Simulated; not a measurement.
# Ge8Pr4Ir4, PBE: a self-consistent calculation at fixed positions

Program: an electronic-structure code (development build), plane waves with its own PAW datasets. The cell is a known structure type with other elements put in, then strained and with its atoms displaced. It was generated, and needn't be a real material.

## Input

Lengths are in Å, energies in eV and positions fractional. Keys for the starting density, mixing and convergence are left out.

```yaml
crystal:
  lattice:
    - [-0.09978, 0.142442, 9.195477]
    - [4.300312, -0.087436, -0.047399]
    - [2.035442, 7.959778, -4.494055]
  atoms:
    - { symbol: Ge, position: [0.573052, 0.397329, 0.162286] }
    - { symbol: Ge, position: [0.430519, 0.608235, 0.844268] }
    - { symbol: Pr, position: [0.731785, 0.772705, 0.443751] }
    - { symbol: Pr, position: [0.279287, 0.212214, 0.564266] }
    - { symbol: Ge, position: [0.618718, 0.184389, 0.575943] }
    - { symbol: Ge, position: [0.050969, 0.777474, 0.422423] }
    - { symbol: Ge, position: [0.360945, 0.786622, 0.412522] }
    - { symbol: Ge, position: [0.935028, 0.1983, 0.583393] }
    - { symbol: Ir, position: [0.391919, 0.35654, 0.281408] }
    - { symbol: Ir, position: [0.090147, 0.624072, 0.705142] }
    - { symbol: Ir, position: [0.598242, 0.638544, 0.707797] }
    - { symbol: Ir, position: [0.90618, 0.376538, 0.295947] }
    - { symbol: Ge, position: [0.079944, 0.448598, 0.14958] }
    - { symbol: Ge, position: [0.942608, 0.543355, 0.861193] }
    - { symbol: Pr, position: [0.275771, 0.986501, 0.002324] }
    - { symbol: Pr, position: [0.724534, 0.062009, 0.988779] }
kpoints:
  mp_grid: { grid: [3, 4, 3], shift: [0.5, 0.0, 0.5] }
magnetization:
  spin_polarized: false
scf:
  occupations: { method: fermi_dirac }
  lower_state_search: "off"
hamiltonian:
  pseudopotentials: { kind: paw }
  xc: pbe
basis:
  ecutwfc: 420
```

## Result

- Free energy: -109848.0672 eV per cell, -6865.5042 eV per atom (its zero depends on the PAW datasets)
- Energy extrapolated to zero smearing: -109847.3085 eV per cell
- Valence electrons: 232
- k-points at the start of the run: 19
- Spin: not polarised

Electrons near each atom are the smooth valence density's integral over a sphere (radii in Å: Ge 1.40, Pr 1.40, Ir 1.40). The spheres may overlap, only waves up to 11 Å⁻¹ are summed, and the values aren't ionic charges.

| Atom | Electrons |
|---|---|
| Ge 1 | 13.17 |
| Ge 2 | 13.16 |
| Pr 3 | 10.63 |
| Pr 4 | 10.56 |
| Ge 5 | 13.28 |
| Ge 6 | 13.39 |
| Ge 7 | 13.21 |
| Ge 8 | 13.31 |
| Ir 9 | 16.21 |
| Ir 10 | 16.17 |
| Ir 11 | 16.15 |
| Ir 12 | 16.13 |
| Ge 13 | 13.07 |
| Ge 14 | 13.07 |
| Pr 15 | 10.36 |
| Pr 16 | 10.38 |

Long-wave Fourier components of the smooth valence density, as its integral over the cell times exp(-iG·r), in electrons:

| h k l | d, Å | Re | Im |
|---|---|---|---|
| 1 0 0 | 8.093 | 0.80 | -1.85 |
| 0 0 1 | 8.067 | -30.0 | -0.29 |
| 1 0 -1 | 7.883 | 1.63 | -1.73 |
| 1 0 1 | 4.705 | -12.9 | -1.83 |
| 2 0 -1 | 4.595 | -24.3 | -6.07 |
| 1 0 -2 | 4.581 | -4.75 | 0.09 |
| 0 1 0 | 4.194 | -42.7 | -1.63 |
| 0 1 1 | 4.111 | -38.7 | -0.76 |
| 2 0 0 | 4.046 | 30.8 | 0.71 |
| 0 0 2 | 4.033 | -7.65 | 0.07 |
| 2 0 -2 | 3.941 | 17.0 | 1.01 |
| 1 -1 -1 | 3.924 | 7.48 | 1.20 |
| 1 1 0 | 3.862 | 4.07 | 3.11 |
| 1 -1 0 | 3.600 | -20.4 | 0.29 |

This state isn't known to be the ground state.
